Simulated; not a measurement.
# Rh2SeGe2, a composed functional: a self-consistent calculation at fixed positions

Program: an electronic-structure code (development build), plane waves with its own PAW datasets. The cell is a known structure type with other elements put in, at an estimated volume. It was generated, and needn't be a real material.

## Input

Lengths are in Å, energies in eV and positions fractional. Keys for the starting density, mixing and convergence are left out.

```yaml
crystal:
  lattice:
    - [0.0, 4.05993669, 0.0]
    - [4.05993669, 0.0, 0.0]
    - [2.02996834, 2.02996834, -5.00894673]
  atoms:
    - { symbol: Rh, position: [0.75, 0.25, 0.5], spin: 1.0 }
    - { symbol: Rh, position: [0.25, 0.75, 0.5], spin: 1.0 }
    - { symbol: Se, position: [0.0, 0.0, 0.0] }
    - { symbol: Ge, position: [0.362, 0.362, 0.276] }
    - { symbol: Ge, position: [0.638, 0.638, 0.724] }
kpoints:
  mp_grid: { grid: [3, 3, 2], shift: [0, 0, 0] }
magnetization:
  spin_polarized: true
scf:
  occupations: { method: fermi_dirac }
hamiltonian:
  pseudopotentials: { kind: paw }
  xc:
    exchange: pbe
    correlation: pbe
    exx: { coeff: 0.319, omega: 0.102 }
basis:
  ecutwfc: 420
```

## Result

The hybrid ran on the mesh above. Its free energy and density were then corrected to a 5×5×4 mesh, by adding the change that a PBE run showed between the two meshes.

- Free energy: -26873.9835 eV per cell, -5374.7967 eV per atom (its zero depends on the PAW datasets)
- Valence electrons: 78
- Spin: collinear
- Total spin moment of the cell: about 0.0 μB

Electrons near each atom are the smooth valence density's integral over a sphere (radii in Å: Rh 1.40, Se 1.40, Ge 1.40). The spheres may overlap, only waves up to 11 Å⁻¹ are summed, and the values aren't ionic charges. The spin moments are the program's own, from other spheres that don't overlap.

| Atom | Electrons | Spin moment, μB |
|---|---|---|
| Rh 1 | 16.75 | 0.07 |
| Rh 2 | 16.75 | 0.07 |
| Se 3 | 14.79 | -0.09 |
| Ge 4 | 13.55 | -0.01 |
| Ge 5 | 13.55 | -0.01 |

Long-wave Fourier components of the smooth valence density, as its integral over the cell times exp(-iG·r), in electrons:

| h k l | d, Å | Re | Im |
|---|---|---|---|
| 0 0 1 | 5.009 | -18.7 | 0.00 |
| 0 1 0 | 3.763 | -1.68 | 0.00 |
| 0 1 1 | 3.763 | -1.68 | 0.00 |
| 1 0 0 | 3.763 | -1.70 | 0.00 |
| 1 0 1 | 3.763 | -1.69 | 0.00 |
| 1 1 1 | 2.871 | 8.45 | 0.00 |
| 1 -1 0 | 2.871 | 8.44 | 0.00 |
| 0 1 2 | 2.579 | 24.9 | 0.00 |
| 0 1 -1 | 2.579 | 24.8 | 0.00 |
| 1 0 2 | 2.579 | 24.9 | 0.00 |
| 1 0 -1 | 2.579 | 24.8 | 0.00 |
| 0 0 2 | 2.505 | 11.5 | 0.00 |
| 1 1 0 | 2.491 | 24.5 | 0.00 |
| 1 1 2 | 2.491 | 24.6 | 0.00 |

This state isn't known to be the ground state.
